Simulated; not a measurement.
# Zr4Os4, r2SCAN: a self-consistent calculation at fixed positions

Program: an electronic-structure code (development build), plane waves with its own PAW datasets. The cell is strained, with displaced atoms. It was generated, and needn't be a real material.

## Input

Lengths are in Å, energies in eV and positions fractional. Keys for the starting density, mixing and convergence are left out.

```yaml
crystal:
  lattice:
    - [3.281141, 3.292663, -3.24716]
    - [-3.273816, 3.258979, 3.2208]
    - [3.279352, -0.009517, 3.235854]
  atoms:
    - { symbol: Zr, position: [0.232224, 0.242662, 0.505932] }
    - { symbol: Zr, position: [0.737094, 0.754459, 0.491448] }
    - { symbol: Zr, position: [0.517089, 0.97987, 0.005493] }
    - { symbol: Zr, position: [0.999409, 0.523083, 0.014946] }
    - { symbol: Os, position: [0.002601, 0.005159, 0.009379] }
    - { symbol: Os, position: [0.502115, 0.497803, 0.000449] }
    - { symbol: Os, position: [0.765764, 0.251158, 0.500329] }
    - { symbol: Os, position: [0.269583, 0.773443, 0.503235] }
kpoints:
  mp_grid: { grid: [4, 4, 4], shift: [0.0, 0.0, 0.5] }
magnetization:
  spin_polarized: false
scf:
  occupations: { method: gaussian, width: 0.035 }
  lower_state_search: "off"
hamiltonian:
  pseudopotentials: { kind: paw }
  xc: r2scan
basis:
  ecutwfc: 500
```

## Result

- Free energy: -62374.8391 eV per cell, -7796.8549 eV per atom (its zero depends on the PAW datasets)
- Energy extrapolated to zero smearing: -62374.8389 eV per cell
- Valence electrons: 112
- k-points at the start of the run: 32
- Spin: not polarised

Electrons near each atom are the smooth valence density's integral over a sphere (radii in Å: Zr 1.40, Os 1.40). The spheres may overlap, only waves up to 11 Å⁻¹ are summed, and the values aren't ionic charges.

| Atom | Electrons |
|---|---|
| Zr 1 | 10.25 |
| Zr 2 | 10.28 |
| Zr 3 | 10.30 |
| Zr 4 | 10.21 |
| Os 5 | 14.98 |
| Os 6 | 14.93 |
| Os 7 | 14.94 |
| Os 8 | 14.98 |

Long-wave Fourier components of the smooth valence density, as its integral over the cell times exp(-iG·r), in electrons:

| h k l | d, Å | Re | Im |
|---|---|---|---|
| 1 0 0 | 5.357 | 0.01 | 1.07 |
| 0 1 0 | 5.320 | 2.58 | 1.77 |
| 0 0 1 | 4.607 | -0.05 | -1.75 |
| 1 -1 0 | 4.604 | 0.31 | 2.95 |
| 0 1 -1 | 3.502 | -2.53 | 1.69 |
| 1 0 1 | 3.500 | 0.86 | -0.26 |
| 1 0 -1 | 3.485 | -0.83 | 1.68 |
| 0 1 1 | 3.463 | -1.41 | 1.37 |
| 1 -1 1 | 3.278 | 13.9 | -1.51 |
| 1 1 0 | 3.276 | 13.4 | -4.84 |
| 1 -1 -1 | 3.235 | 13.8 | -1.26 |
| 2 -1 0 | 2.787 | -1.08 | -2.19 |
| 1 -2 0 | 2.772 | -1.39 | 4.15 |
| 2 0 0 | 2.678 | 0.48 | 0.07 |

This state isn't known to be the ground state.
